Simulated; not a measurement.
# As2Li2V2, r2SCAN: a self-consistent calculation at fixed positions

Program: an electronic-structure code (development build), plane waves with its own PAW datasets. The cell is a known structure type with other elements put in, then strained and with its atoms displaced. It was generated, and needn't be a real material.

## Input

Lengths are in Å, energies in eV and positions fractional. Keys for the starting density, mixing and convergence are left out.

```yaml
crystal:
  lattice:
    - [4.033588, 0.018844, -0.031031]
    - [0.018844, 3.990126, 0.008568]
    - [-0.051476, 0.014213, 6.623429]
  atoms:
    - { symbol: As, position: [0.991322, 0.474493, 0.777042] }
    - { symbol: As, position: [0.510899, 0.976271, 0.230638] }
    - { symbol: Li, position: [0.01625, 0.463293, 0.35106] }
    - { symbol: Li, position: [0.507866, 0.004156, 0.638707] }
    - { symbol: V, position: [0.017466, 0.029292, 0.99404] }
    - { symbol: V, position: [0.510003, 0.508273, 0.999319] }
  symmetry: { detect: false, time_reversal: true }
kpoints:
  mp_grid: { grid: [5, 5, 3], shift: [0.5, 0.0, 0.5] }
magnetization:
  spin_polarized: true
scf:
  occupations: { method: fermi_dirac, width: 0.0163 }
  lower_state_search: "off"
hamiltonian:
  pseudopotentials: { kind: paw }
  xc: r2scan
basis:
  ecutwfc: 500
```

## Result

- Free energy: -15976.9442 eV per cell, -2662.8240 eV per atom (its zero depends on the PAW datasets)
- Energy extrapolated to zero smearing: -15976.9432 eV per cell
- Valence electrons: 62
- k-points at the start of the run: 38
- Spin: collinear
- Total spin moment of the cell: about 0.0 μB

Electrons near each atom are the smooth valence density's integral over a sphere (radii in Å: As 1.40, Li 1.40, V 1.40). The spheres may overlap, only waves up to 11 Å⁻¹ are summed, and the values aren't ionic charges. The spin moments are the program's own, from other spheres that don't overlap.

| Atom | Electrons | Spin moment, μB |
|---|---|---|
| As 1 | 14.43 | 0.01 |
| As 2 | 14.32 | -0.01 |
| Li 3 | 2.53 | 0.00 |
| Li 4 | 2.54 | 0.00 |
| V 5 | 12.32 | -1.29 |
| V 6 | 12.28 | 1.35 |

Long-wave Fourier components of the smooth valence density, as its integral over the cell times exp(-iG·r), in electrons:

| h k l | d, Å | Re | Im |
|---|---|---|---|
| 0 0 1 | 6.623 | 24.2 | 0.28 |
| 1 0 0 | 4.033 | -0.04 | 0.89 |
| 0 1 0 | 3.990 | -0.07 | -2.00 |
| 1 0 -1 | 3.469 | 0.64 | -19.2 |
| 0 1 1 | 3.424 | 2.27 | -19.1 |
| 1 0 1 | 3.421 | 0.55 | 18.7 |
| 0 1 -1 | 3.411 | -3.86 | 17.0 |
| 0 0 2 | 3.311 | -3.73 | 1.68 |
| 1 1 0 | 2.850 | -7.20 | -6.25 |
| 1 -1 0 | 2.823 | -6.69 | 4.27 |
| 1 1 -1 | 2.625 | 13.1 | -4.05 |
| 1 1 1 | 2.611 | 15.0 | -2.84 |
| 1 -1 -1 | 2.610 | 12.9 | 0.35 |
| 1 -1 1 | 2.584 | 15.6 | 0.74 |

This state isn't known to be the ground state.
